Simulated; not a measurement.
# Ge4O4, a composed functional: a self-consistent calculation at fixed positions

Program: an electronic-structure code (development build), plane waves with its own PAW datasets. The cell is a known structure type with other elements put in, at an estimated volume. It was generated, and needn't be a real material. It carries a charge of -1 e.

## Input

Lengths are in Å, energies in eV and positions fractional. Keys for the starting density, mixing and convergence are left out.

```yaml
crystal:
  lattice:
    - [3.667185, 0.0, 0.0]
    - [0.0, 3.198322, 0.0]
    - [0.0, 0.0, 9.034003]
  atoms:
    - { symbol: Ge, position: [0.106, 0.25, 0.879] }
    - { symbol: Ge, position: [0.394, 0.25, 0.379] }
    - { symbol: Ge, position: [0.606, 0.75, 0.621] }
    - { symbol: Ge, position: [0.894, 0.75, 0.121] }
    - { symbol: O, position: [0.503, 0.25, 0.148] }
    - { symbol: O, position: [0.997, 0.25, 0.648] }
    - { symbol: O, position: [0.003, 0.75, 0.352] }
    - { symbol: O, position: [0.497, 0.75, 0.852] }
kpoints:
  mp_grid: { grid: [5, 6, 2], shift: [0.5, 0.5, 0.5] }
magnetization:
  spin_polarized: false
scf:
  occupations: { method: fermi_dirac }
  lower_state_search: "off"
hamiltonian:
  pseudopotentials: { kind: paw }
  xc: { exchange: r2scan, correlation: pbe }
total_charge: -1
basis:
  ecutwfc: 500
```

## Result

- Free energy: -19468.4246 eV per cell, -2433.5531 eV per atom (its zero depends on the PAW datasets)
- Energy extrapolated to zero smearing: -19468.3973 eV per cell
- Valence electrons: 81
- k-points at the start of the run: 9
- Spin: not polarised

Electrons near each atom are the smooth valence density's integral over a sphere (radii in Å: Ge 1.40, O 0.95). The spheres may overlap, only waves up to 11 Å⁻¹ are summed, and the values aren't ionic charges.

| Atom | Electrons |
|---|---|
| Ge 1 | 12.83 |
| Ge 2 | 12.83 |
| Ge 3 | 12.83 |
| Ge 4 | 12.83 |
| O 5 | 5.67 |
| O 6 | 5.67 |
| O 7 | 5.67 |
| O 8 | 5.67 |

Long-wave Fourier components of the smooth valence density, as the integral over the cell of the density times exp(-iG·r), in electrons:

| h k l | d, Å | Re | Im |
|---|---|---|---|
| 0 0 2 | 4.517 | -3.40 | 0.00 |
| 1 0 1 | 3.398 | 12.1 | 0.00 |
| 1 0 -1 | 3.398 | 12.1 | 0.00 |
| 1 0 2 | 2.847 | 23.0 | 0.00 |
| 1 0 -2 | 2.847 | -23.0 | 0.00 |
| 0 1 2 | 2.610 | 19.7 | 0.00 |
| 0 1 -2 | 2.610 | -19.7 | 0.00 |
| 1 1 0 | 2.410 | -20.2 | 0.00 |
| 1 -1 0 | 2.410 | 20.2 | 0.00 |
| 1 1 1 | 2.329 | 29.5 | 0.00 |
| 1 1 -1 | 2.329 | -29.5 | 0.00 |
| 1 -1 1 | 2.329 | -29.5 | 0.00 |
| 1 -1 -1 | 2.329 | 29.5 | 0.00 |
| 1 0 3 | 2.327 | -2.86 | 0.00 |

This state isn't known to be the ground state.
